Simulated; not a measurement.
# Ni4Sb4S4, LDA: a self-consistent calculation at fixed positions

Program: an electronic-structure code (development build), plane waves with its own PAW datasets. The cell is a slab in vacuum. It was generated, and needn't be a real material.

## Input

Lengths are in Å, energies in eV and positions fractional. Keys for the starting density, mixing and convergence are left out.

```yaml
crystal:
  lattice:
    - [5.888301, 0.0, 0.0]
    - [0.043525, -8.346705, 0.0]
    - [0.0, 0.0, 20.18710843]
  atoms:
    - { symbol: Ni, position: [0.964881, 0.69495, 0.51611942] }
    - { symbol: Ni, position: [0.027317, 0.211242, 0.52653669] }
    - { symbol: Ni, position: [0.515356, 0.417921, 0.42447272] }
    - { symbol: Ni, position: [0.476542, 0.935153, 0.43209259] }
    - { symbol: Sb, position: [0.128549, 0.937903, 0.5789392] }
    - { symbol: Sb, position: [0.875137, 0.051416, 0.4210608] }
    - { symbol: Sb, position: [0.366226, 0.559696, 0.52768151] }
    - { symbol: Sb, position: [0.619707, 0.190353, 0.57837332] }
    - { symbol: S, position: [0.381848, 0.193388, 0.47974202] }
    - { symbol: S, position: [0.617443, 0.789607, 0.52100893] }
    - { symbol: S, position: [0.125323, 0.8249, 0.42372354] }
    - { symbol: S, position: [0.900579, 0.440442, 0.46783352] }
kpoints:
  mp_grid: { grid: [3, 2, 1], shift: [0.5, 0.5, 0.0] }
magnetization:
  spin_polarized: false
scf:
  occupations: { method: fermi_dirac, width: 0.0134 }
  lower_state_search: "off"
hamiltonian:
  pseudopotentials: { kind: paw }
  xc: lda
efield:
  axis: 3
  dipole_correction: true
  amplitude: -0.066
basis:
  ecutwfc: 420
```

## Result

- Free energy: -51910.6447 eV per cell, -4325.8871 eV per atom (its zero depends on the PAW datasets)
- Energy extrapolated to zero smearing: -51910.6437 eV per cell
- Valence electrons: 156
- k-points at the start of the run: 3
- Spin: not polarised

Electrons near each atom are the smooth valence density's integral over a sphere (radii in Å: Ni 1.38, Sb 1.40, S 1.32). The spheres may overlap, only waves up to 11 Å⁻¹ are summed, and the values aren't ionic charges.

| Atom | Electrons |
|---|---|
| Ni 1 | 17.80 |
| Ni 2 | 17.69 |
| Ni 3 | 17.34 |
| Ni 4 | 17.61 |
| Sb 5 | 12.97 |
| Sb 6 | 13.09 |
| Sb 7 | 13.09 |
| Sb 8 | 13.01 |
| S 9 | 5.37 |
| S 10 | 5.38 |
| S 11 | 5.33 |
| S 12 | 5.19 |

Long-wave Fourier components of the smooth valence density, as its integral over the cell times exp(-iG·r), in electrons:

| h k l | d, Å | Re | Im |
|---|---|---|---|
| 0 0 1 | 20.187 | -144 | -5.09 |
| 0 0 2 | 10.094 | 111 | 8.22 |
| 0 1 0 | 8.347 | 17.7 | -6.01 |
| 0 1 1 | 7.713 | -12.8 | 4.92 |
| 0 1 -1 | 7.713 | -15.2 | 4.45 |
| 0 0 3 | 6.729 | -67.4 | -7.89 |
| 0 1 2 | 6.432 | 2.52 | -1.05 |
| 0 1 -2 | 6.432 | 6.15 | -1.24 |
| 1 0 0 | 5.888 | -0.03 | -1.63 |
| 1 0 1 | 5.653 | 2.49 | 12.2 |
| 1 0 -1 | 5.653 | -5.71 | -8.14 |
| 0 1 3 | 5.239 | 9.48 | -4.81 |
| 0 1 -3 | 5.239 | 6.27 | -2.20 |
| 1 0 2 | 5.086 | -0.98 | -22.1 |

This state isn't known to be the ground state.
